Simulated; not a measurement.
# ZnNd, PBE +U: a self-consistent calculation at fixed positions

Program: an electronic-structure code (development build), plane waves with its own PAW datasets. The cell is a known structure type with other elements put in, then strained and with its atoms displaced. It was generated, and needn't be a real material.

## Input

Lengths are in Å, energies in eV and positions fractional. Keys for the starting density, mixing and convergence are left out.

```yaml
crystal:
  lattice:
    - [3.521282, 0.015973, -0.09834]
    - [0.015973, 3.675326, 0.056398]
    - [-0.09834, 0.056398, 3.625039]
  atoms:
    - { symbol: Zn, position: [0.997759, 0.990289, 0.03163] }
    - { symbol: Nd, position: [0.457947, 0.507416, 0.478001], spin: 3.0 }
kpoints:
  mp_grid: { grid: [5, 5, 5], shift: [0.5, 0.5, 0.0] }
magnetization:
  spin_polarized: true
scf:
  occupations: { method: fermi_dirac, width: 0.0113 }
hamiltonian:
  pseudopotentials: { kind: paw }
  xc: pbe
  hubbard:
    sites: [{ species: Nd, l: f, u_eff: 7.25 }]
    projectors: all-electron-ortho-atomic
basis:
  ecutwfc: 420
```

## Result

- Free energy: -10649.5787 eV per cell, -5324.7894 eV per atom (its zero depends on the PAW datasets)
- Energy extrapolated to zero smearing: -10649.5785 eV per cell
- Valence electrons: 26
- k-points at the start of the run: 63
- Spin: collinear
- Total spin moment of the cell: about 3.7 μB

Electrons near each atom are the smooth valence density's integral over a sphere (radii in Å: Zn 1.40, Nd 1.40). The spheres may overlap, only waves up to 11 Å⁻¹ are summed, and the values aren't ionic charges. The spin moments are the program's own, from other spheres that don't overlap.

| Atom | Electrons | Spin moment, μB |
|---|---|---|
| Zn 1 | 11.27 | 0.04 |
| Nd 2 | 11.55 | 3.16 |

Eigenvalues of the Hubbard occupation matrices (spin up; spin down):

- Nd 2 4f: 0.00 0.01 0.01 0.01 0.99 0.99 0.99; 0.00 0.00 0.00 0.00 0.00 0.00 0.00

Long-wave Fourier components of the smooth valence density, as its integral over the cell times exp(-iG·r), in electrons:

| h k l | d, Å | Re | Im |
|---|---|---|---|
| 0 1 0 | 3.674 | 1.24 | 0.96 |
| 0 0 1 | 3.620 | 1.20 | -2.96 |
| 1 0 0 | 3.517 | 1.70 | -1.91 |
| 0 1 1 | 2.620 | 13.0 | -0.59 |
| 1 0 -1 | 2.595 | 12.7 | 2.29 |
| 1 1 0 | 2.554 | 12.6 | 1.66 |
| 0 1 -1 | 2.539 | 12.3 | 1.04 |
| 1 -1 0 | 2.528 | 12.3 | 1.15 |
| 1 0 1 | 2.456 | 11.7 | 0.49 |
| 1 -1 -1 | 2.135 | 2.95 | 0.37 |
| 1 1 -1 | 2.105 | 2.77 | 1.49 |
| 1 1 1 | 2.069 | 3.23 | -1.99 |
| 1 -1 1 | 2.015 | 3.27 | -2.93 |
| 0 2 0 | 1.837 | 8.31 | 0.49 |

This state isn't known to be the ground state. An open f shell has many self-consistent states, and a run often ends in a higher one.
